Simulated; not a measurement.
# V3Cl10Mg2, RPBE: a self-consistent calculation at fixed positions

Program: an electronic-structure code (development build), plane waves with its own PAW datasets. The cell is a stack of two films. It was generated, and needn't be a real material.

## Input

Lengths are in Å, energies in eV and positions fractional. Keys for the starting density, mixing and convergence are left out.

```yaml
crystal:
  lattice:
    - [3.549844, 0.034817, -0.020038]
    - [-1.714115, 6.377762, -0.094651]
    - [-0.082804, -0.24766, 14.570836]
  atoms:
    - { symbol: V, position: [0.870504, 0.339098, 0.045974], spin: 2.0 }
    - { symbol: V, position: [0.450535, 0.535784, 0.244497], spin: 2.0 }
    - { symbol: V, position: [0.086209, 0.787543, 0.426395], spin: 2.0 }
    - { symbol: Cl, position: [0.045066, 0.662665, 0.111634] }
    - { symbol: Cl, position: [0.654917, 0.894495, 0.31407] }
    - { symbol: Cl, position: [0.271498, 0.126682, 0.514226] }
    - { symbol: Cl, position: [0.297034, 0.221341, 0.150599] }
    - { symbol: Cl, position: [0.85071, 0.408718, 0.345321] }
    - { symbol: Cl, position: [0.500124, 0.654388, 0.544535] }
    - { symbol: Cl, position: [0.187007, 0.621991, 0.758744] }
    - { symbol: Cl, position: [0.633942, 0.512983, 0.952217] }
    - { symbol: Cl, position: [0.366535, 0.015539, 0.649621] }
    - { symbol: Cl, position: [0.815777, 0.917731, 0.852711] }
    - { symbol: Mg, position: [0.743667, 0.796899, 0.698069] }
    - { symbol: Mg, position: [0.237417, 0.709277, 0.903623] }
kpoints:
  mp_grid: { grid: [5, 3, 2], shift: [0.0, 0.5, 0.0] }
magnetization:
  spin_polarized: true
scf:
  occupations: { method: fermi_dirac }
hamiltonian:
  pseudopotentials: { kind: paw }
  xc: rpbe
basis:
  ecutwfc: 420
```

## Result

- Free energy: -23448.4240 eV per cell, -1563.2283 eV per atom (its zero depends on the PAW datasets)
- Energy extrapolated to zero smearing: -23448.3558 eV per cell
- Valence electrons: 129
- k-points at the start of the run: 16
- Spin: collinear
- Total spin moment of the cell: about 2.9 μB

Electrons near each atom are the smooth valence density's integral over a sphere (radii in Å: V 1.40, Cl 1.28, Mg 1.40). The spheres may overlap, only waves up to 11 Å⁻¹ are summed, and the values aren't ionic charges. The spin moments are the program's own, from other spheres that don't overlap.

| Atom | Electrons | Spin moment, μB |
|---|---|---|
| V 1 | 12.43 | 2.29 |
| V 2 | 11.98 | -2.31 |
| V 3 | 11.80 | 2.35 |
| Cl 4 | 6.34 | 0.01 |
| Cl 5 | 6.28 | -0.01 |
| Cl 6 | 6.29 | -0.20 |
| Cl 7 | 6.34 | 0.02 |
| Cl 8 | 6.27 | 0.00 |
| Cl 9 | 6.28 | -0.01 |
| Cl 10 | 6.49 | 0.00 |
| Cl 11 | 6.56 | 0.04 |
| Cl 12 | 6.44 | -0.13 |
| Cl 13 | 6.40 | 0.00 |
| Mg 14 | 9.50 | 0.00 |
| Mg 15 | 9.60 | 0.01 |

Long-wave Fourier components of the smooth valence density, as its integral over the cell times exp(-iG·r), in electrons:

| h k l | d, Å | Re | Im |
|---|---|---|---|
| 0 0 1 | 14.564 | 2.33 | -6.69 |
| 0 0 2 | 7.282 | 0.34 | 3.13 |
| 0 1 0 | 6.392 | -14.9 | 28.4 |
| 0 1 -1 | 5.926 | -3.19 | -27.4 |
| 0 1 1 | 5.783 | -34.8 | 4.50 |
| 0 1 -2 | 4.885 | 17.8 | -9.98 |
| 0 0 3 | 4.855 | 4.66 | -2.25 |
| 0 1 2 | 4.726 | -17.9 | -9.99 |
| 0 1 -3 | 3.929 | -1.87 | 2.83 |
| 0 1 3 | 3.806 | -5.23 | -7.96 |
| 0 0 4 | 3.641 | 0.32 | 5.60 |
| 1 0 0 | 3.437 | 1.57 | -3.28 |
| 1 -1 0 | 3.403 | -2.15 | -2.31 |
| 1 0 -1 | 3.360 | 6.90 | 5.66 |

This state isn't known to be the ground state.
